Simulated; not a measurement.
# Ag5, PBE: a self-consistent calculation at fixed positions

Program: an electronic-structure code (development build), plane waves with its own PAW datasets. The cell is a crystal's, with a point defect. It was generated, and needn't be a real material.

## Input

Lengths are in Å, energies in eV and positions fractional. Keys for the starting density, mixing and convergence are left out.

```yaml
crystal:
  lattice:
    - [2.815882, 4.966234, -0.080008]
    - [-2.770866, 4.940244, -0.000644]
    - [-0.064114, -0.037617, 4.826952]
  atoms:
    - { symbol: Ag, position: [0.32166, 0.32001, 0.967202] }
    - { symbol: Ag, position: [0.685792, 0.658227, 0.986152] }
    - { symbol: Ag, position: [0.526875, 0.521155, 0.503758] }
    - { symbol: Ag, position: [0.52642, 0.002002, 0.485087] }
    - { symbol: Ag, position: [0.001732, 0.490633, 0.52407] }
kpoints:
  mp_grid: { grid: [4, 4, 4], shift: [0.5, 0.0, 0.0] }
magnetization:
  spin_polarized: false
scf:
  occupations: { method: fermi_dirac }
  lower_state_search: "off"
hamiltonian:
  pseudopotentials: { kind: paw }
  xc: pbe
basis:
  ecutwfc: 420
```

## Result

- Free energy: -37950.9078 eV per cell, -7590.1816 eV per atom (its zero depends on the PAW datasets)
- Energy extrapolated to zero smearing: -37950.8770 eV per cell
- Valence electrons: 95
- k-points at the start of the run: 32
- Spin: not polarised

Electrons near each atom are the smooth valence density's integral over a sphere (radii in Å: Ag 1.40). The spheres may overlap, only waves up to 11 Å⁻¹ are summed, and the values aren't ionic charges.

| Atom | Electrons |
|---|---|
| Ag 1 | 17.96 |
| Ag 2 | 17.98 |
| Ag 3 | 18.02 |
| Ag 4 | 18.03 |
| Ag 5 | 18.08 |

Long-wave Fourier components of the smooth valence density, as its integral over the cell times exp(-iG·r), in electrons:

| h k l | d, Å | Re | Im |
|---|---|---|---|
| 1 1 0 | 4.953 | -35.7 | -3.58 |
| 1 0 0 | 4.884 | -28.9 | 5.50 |
| 0 1 0 | 4.847 | -31.4 | -0.09 |
| 0 0 1 | 4.825 | -16.1 | 5.99 |
| 1 0 -1 | 3.488 | 0.66 | -5.33 |
| 1 1 -1 | 3.484 | -1.38 | 4.40 |
| 0 1 1 | 3.447 | 1.97 | -7.13 |
| 1 1 1 | 3.429 | -2.93 | -1.54 |
| 0 1 -1 | 3.392 | -1.26 | 3.98 |
| 1 0 1 | 3.379 | 3.87 | -2.61 |
| 2 1 0 | 2.853 | 12.4 | 1.49 |
| 1 2 0 | 2.831 | 13.1 | 11.4 |
| 1 -1 0 | 2.792 | 12.0 | 0.01 |
| 2 1 -1 | 2.486 | 31.7 | -0.73 |

This state isn't known to be the ground state.
